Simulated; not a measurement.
# Ti2Cl2O2, r2SCAN0: a self-consistent calculation at fixed positions

Program: an electronic-structure code (development build), plane waves with its own PAW datasets. The cell is strained, with displaced atoms. It was generated, and needn't be a real material.

## Input

Lengths are in Å, energies in eV and positions fractional. Keys for the starting density, mixing and convergence are left out.

```yaml
crystal:
  lattice:
    - [3.748626, 0.009987, -0.102855]
    - [0.008906, 3.466022, 0.01667]
    - [-0.217923, 0.039604, 8.371758]
  atoms:
    - { symbol: Ti, position: [0.003913, 0.498594, 0.118968], spin: 1.0 }
    - { symbol: Ti, position: [0.490528, 0.001153, 0.877711], spin: -1.0 }
    - { symbol: Cl, position: [0.015518, 0.003792, 0.319937] }
    - { symbol: Cl, position: [0.498315, 0.503702, 0.673639] }
    - { symbol: O, position: [0.999825, 0.999829, 0.930292] }
    - { symbol: O, position: [0.502474, 0.496743, 0.062825] }
kpoints:
  mp_grid: { grid: [3, 3, 1], shift: [0, 0, 0] }
magnetization:
  spin_polarized: true
scf:
  occupations: { method: fermi_dirac, width: 0.0218 }
hamiltonian:
  pseudopotentials: { kind: paw }
  xc: r2scan0
basis:
  ecutwfc: 500
```

## Result

The hybrid ran on the mesh above. Its free energy and density were then corrected to a 5×5×2 mesh, by adding the change that an r2SCAN run showed between the two meshes.

- Free energy: -8320.4892 eV per cell, -1386.7482 eV per atom (its zero depends on the PAW datasets)
- Valence electrons: 50
- k-points at the start of the run: 5
- Spin: collinear
- Total spin moment of the cell: about 0.0 μB

Electrons near each atom are the smooth valence density's integral over a sphere (radii in Å: Ti 1.40, Cl 1.28, O 0.95). The spheres may overlap, only waves up to 11 Å⁻¹ are summed, and the values aren't ionic charges. The spin moments are the program's own, from other spheres that don't overlap.

| Atom | Electrons | Spin moment, μB |
|---|---|---|
| Ti 1 | 11.17 | 0.69 |
| Ti 2 | 11.18 | -0.69 |
| Cl 3 | 6.29 | 0.01 |
| Cl 4 | 6.28 | -0.01 |
| O 5 | 5.82 | 0.04 |
| O 6 | 5.82 | -0.04 |

Long-wave Fourier components of the smooth valence density, as its integral over the cell times exp(-iG·r), in electrons:

| h k l | d, Å | Re | Im |
|---|---|---|---|
| 0 0 1 | 8.362 | 20.8 | 0.29 |
| 0 0 2 | 4.181 | 2.02 | 0.07 |
| 1 0 0 | 3.745 | -0.01 | -1.08 |
| 1 0 -1 | 3.488 | 0.31 | 14.3 |
| 0 1 0 | 3.466 | 0.00 | -0.23 |
| 1 0 1 | 3.351 | 0.10 | -14.2 |
| 0 1 1 | 3.213 | -0.26 | 6.98 |
| 0 1 -1 | 3.191 | 0.17 | -7.32 |
| 1 0 -2 | 2.867 | -0.69 | 2.49 |
| 0 0 3 | 2.787 | 0.13 | 0.28 |
| 1 0 2 | 2.718 | 0.29 | -2.13 |
| 0 1 2 | 2.681 | -0.69 | 23.8 |
| 0 1 -2 | 2.656 | -0.75 | -23.6 |
| 1 1 0 | 2.551 | 0.79 | -0.56 |

This state isn't known to be the ground state. A hybrid can settle in a wrong state on a partly filled d or f shell, so these values are doubtful.
